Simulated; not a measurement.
# LuB6, r2SCAN with spin-orbit coupling: a self-consistent calculation at fixed positions

Program: an electronic-structure code (development build), plane waves with its own PAW datasets. The cell is a known structure type with other elements put in, at an estimated volume. It was generated, and needn't be a real material.

## Input

Lengths are in Å, energies in eV and positions fractional. Keys for the starting density, mixing and convergence are left out.

```yaml
crystal:
  lattice:
    - [4.035009, 0.0, 0.0]
    - [0.0, 4.035009, 0.0]
    - [0.0, 0.0, 4.035009]
  atoms:
    - { symbol: Lu, position: [0.5, 0.5, 0.5] }
    - { symbol: B, position: [0.293, 0.0, 0.0] }
    - { symbol: B, position: [0.0, 0.293, 0.0] }
    - { symbol: B, position: [0.707, 0.0, 0.0] }
    - { symbol: B, position: [0.0, 0.707, 0.0] }
    - { symbol: B, position: [0.0, 0.0, 0.293] }
    - { symbol: B, position: [0.0, 0.0, 0.707] }
kpoints:
  mp_grid: { grid: [5, 5, 5], shift: [0.5, 0.5, 0.5] }
magnetization:
  noncollinear: true
  spin_orbit: true
scf:
  occupations: { method: fermi_dirac, width: 0.1024 }
hamiltonian:
  pseudopotentials: { kind: paw_fr }
  xc: r2scan
basis:
  ecutwfc: 500
```

## Result

- Free energy: -15660.2263 eV per cell, -2237.1752 eV per atom (its zero depends on the PAW datasets)
- Energy extrapolated to zero smearing: -15660.2102 eV per cell
- Valence electrons: 43
- k-points at the start of the run: 10
- Spin: spinor wavefunctions, with every site's spin moment under 0.01 μB

Electrons near each atom are the smooth valence density's integral over a sphere (radii in Å: Lu 1.40, B 1.15). The spheres may overlap, only waves up to 11 Å⁻¹ are summed, and the values aren't ionic charges.

| Atom | Electrons |
|---|---|
| Lu 1 | 22.65 |
| B 2 | 3.89 |
| B 3 | 3.89 |
| B 4 | 3.89 |
| B 5 | 3.89 |
| B 6 | 3.89 |
| B 7 | 3.89 |

Long-wave Fourier components of the smooth valence density, as its integral over the cell times exp(-iG·r), in electrons:

| h k l | d, Å | Re | Im |
|---|---|---|---|
| 0 0 1 | 4.035 | -12.7 | 0.00 |
| 0 1 0 | 4.035 | -12.7 | 0.00 |
| 1 0 0 | 4.035 | -12.7 | 0.00 |
| 0 1 1 | 2.853 | 17.9 | 0.00 |
| 0 1 -1 | 2.853 | 17.9 | 0.00 |
| 1 0 1 | 2.853 | 17.9 | 0.00 |
| 1 0 -1 | 2.853 | 17.9 | 0.00 |
| 1 1 0 | 2.853 | 17.9 | 0.00 |
| 1 -1 0 | 2.853 | 17.9 | 0.00 |
| 1 1 1 | 2.330 | -15.9 | 0.00 |
| 1 1 -1 | 2.330 | -15.9 | 0.00 |
| 1 -1 1 | 2.330 | -15.9 | 0.00 |
| 1 -1 -1 | 2.330 | -15.9 | 0.00 |
| 0 0 2 | 2.018 | 14.0 | 0.00 |

This state isn't known to be the ground state.
